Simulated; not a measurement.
# IrAlF5, PBE: a self-consistent calculation at fixed positions

Program: an electronic-structure code (development build), plane waves with its own PAW datasets. The cell is a slab in vacuum. It was generated, and needn't be a real material.

## Input

Lengths are in Å, energies in eV and positions fractional. Keys for the starting density, mixing and convergence are left out.

```yaml
crystal:
  lattice:
    - [3.656445, 0.0, 0.0]
    - [-1.778761, -4.970085, 0.0]
    - [0.0, 0.0, 12.418023]
  atoms:
    - { symbol: Ir, position: [0.761406, 0.124969, 0.247222] }
    - { symbol: Al, position: [0.455566, 0.516764, 0.047454] }
    - { symbol: F, position: [0.59832, 0.804847, 0.141474] }
    - { symbol: F, position: [0.92424, 0.416769, 0.341694] }
    - { symbol: F, position: [0.966604, 0.521672, 0.050592] }
    - { symbol: F, position: [0.334245, 0.293623, 0.161388] }
    - { symbol: F, position: [0.187414, 0.955993, 0.330971] }
kpoints:
  mp_grid: { grid: [5, 4, 1], shift: [0.5, 0.5, 0.0] }
magnetization:
  spin_polarized: false
scf:
  occupations: { method: fermi_dirac }
  lower_state_search: "off"
hamiltonian:
  pseudopotentials: { kind: paw }
  xc: pbe
basis:
  ecutwfc: 420
```

## Result

- Free energy: -16511.4478 eV per cell, -2358.7783 eV per atom (its zero depends on the PAW datasets)
- Energy extrapolated to zero smearing: -16511.3392 eV per cell
- Valence electrons: 55
- k-points at the start of the run: 10
- Spin: not polarised

Electrons near each atom are the smooth valence density's integral over a sphere (radii in Å: Ir 1.40, Al 1.40, F 0.96). The spheres may overlap, only waves up to 11 Å⁻¹ are summed, and the values aren't ionic charges.

| Atom | Electrons |
|---|---|
| Ir 1 | 15.73 |
| Al 2 | 3.35 |
| F 3 | 6.76 |
| F 4 | 6.68 |
| F 5 | 6.78 |
| F 6 | 6.73 |
| F 7 | 6.56 |

Long-wave Fourier components of the smooth valence density, as its integral over the cell times exp(-iG·r), in electrons:

| h k l | d, Å | Re | Im |
|---|---|---|---|
| 0 0 1 | 12.418 | 10.0 | -42.4 |
| 0 0 2 | 6.209 | -18.2 | -6.17 |
| 0 1 0 | 4.970 | 2.78 | -10.1 |
| 0 1 1 | 4.614 | -17.0 | -5.60 |
| 0 1 -1 | 4.614 | 4.07 | 10.0 |
| 0 0 3 | 4.139 | 4.11 | 2.31 |
| 0 1 2 | 3.880 | -12.6 | 14.1 |
| 0 1 -2 | 3.880 | -16.6 | 7.55 |
| 1 0 0 | 3.443 | 5.62 | 7.73 |
| 1 -1 0 | 3.421 | -10.1 | 5.21 |
| 1 0 1 | 3.317 | 3.60 | -0.63 |
| 1 0 -1 | 3.317 | -10.4 | 4.29 |
| 1 -1 1 | 3.298 | 7.71 | 10.7 |
| 1 -1 -1 | 3.298 | -4.01 | -3.03 |

This state isn't known to be the ground state.
